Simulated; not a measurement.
# Ni2O4, r2SCAN50: a self-consistent calculation at fixed positions

Program: an electronic-structure code (development build), plane waves with its own PAW datasets. The cell is a known structure type with other elements put in, at an estimated volume. It was generated, and needn't be a real material.

## Input

Lengths are in Å, energies in eV and positions fractional. Keys for the starting density, mixing and convergence are left out.

```yaml
crystal:
  lattice:
    - [4.455776, 0.0, 0.0]
    - [0.0, 4.455776, 0.0]
    - [0.0, 0.0, 2.87799]
  atoms:
    - { symbol: Ni, position: [0.0, 0.0, 0.0], spin: 2.0 }
    - { symbol: Ni, position: [0.5, 0.5, 0.5], spin: -2.0 }
    - { symbol: O, position: [0.3052, 0.3052, 0.0] }
    - { symbol: O, position: [0.1948, 0.8052, 0.5] }
    - { symbol: O, position: [0.6948, 0.6948, 0.0] }
    - { symbol: O, position: [0.8052, 0.1948, 0.5] }
kpoints:
  mp_grid: { grid: [4, 4, 6], shift: [0, 0, 0] }
magnetization:
  spin_polarized: true
scf:
  occupations: { method: fermi_dirac }
hamiltonian:
  pseudopotentials: { kind: paw }
  xc: r2scan50
basis:
  ecutwfc: 500
```

## Result

- Free energy: -13946.8642 eV per cell, -2324.4774 eV per atom (its zero depends on the PAW datasets)
- Energy extrapolated to zero smearing: -13946.8642 eV per cell
- Valence electrons: 60
- k-points at the start of the run: 28
- Spin: collinear
- Total spin moment of the cell: about 8.0 μB

Electrons near each atom are the smooth valence density's integral over a sphere (radii in Å: Ni 1.38, O 0.95). The spheres may overlap, only waves up to 11 Å⁻¹ are summed, and the values aren't ionic charges. The spin moments are the program's own, from other spheres that don't overlap.

| Atom | Electrons | Spin moment, μB |
|---|---|---|
| Ni 1 | 18.78 | 1.94 |
| Ni 2 | 18.78 | 1.94 |
| O 3 | 5.62 | 0.92 |
| O 4 | 5.62 | 0.92 |
| O 5 | 5.62 | 0.92 |
| O 6 | 5.62 | 0.92 |

Long-wave Fourier components of the smooth valence density, as the integral over the cell of the density times exp(-iG·r), in electrons:

| h k l | d, Å | Re | Im |
|---|---|---|---|
| 1 1 0 | 3.151 | 29.8 | 0.00 |
| 1 -1 0 | 3.151 | 29.8 | 0.00 |
| 0 1 1 | 2.418 | 19.0 | 0.00 |
| 0 1 -1 | 2.418 | 19.0 | 0.00 |
| 1 0 1 | 2.418 | 19.0 | 0.00 |
| 1 0 -1 | 2.418 | 19.0 | 0.00 |
| 0 2 0 | 2.228 | 12.0 | 0.00 |
| 2 0 0 | 2.228 | 12.0 | 0.00 |
| 1 1 1 | 2.125 | -11.3 | 0.00 |
| 1 1 -1 | 2.125 | -11.3 | 0.00 |
| 1 -1 1 | 2.125 | 11.3 | 0.00 |
| 1 -1 -1 | 2.125 | 11.3 | 0.00 |
| 1 2 0 | 1.993 | 7.20 | 0.00 |
| 1 -2 0 | 1.993 | -7.20 | 0.00 |

This state isn't known to be the ground state.
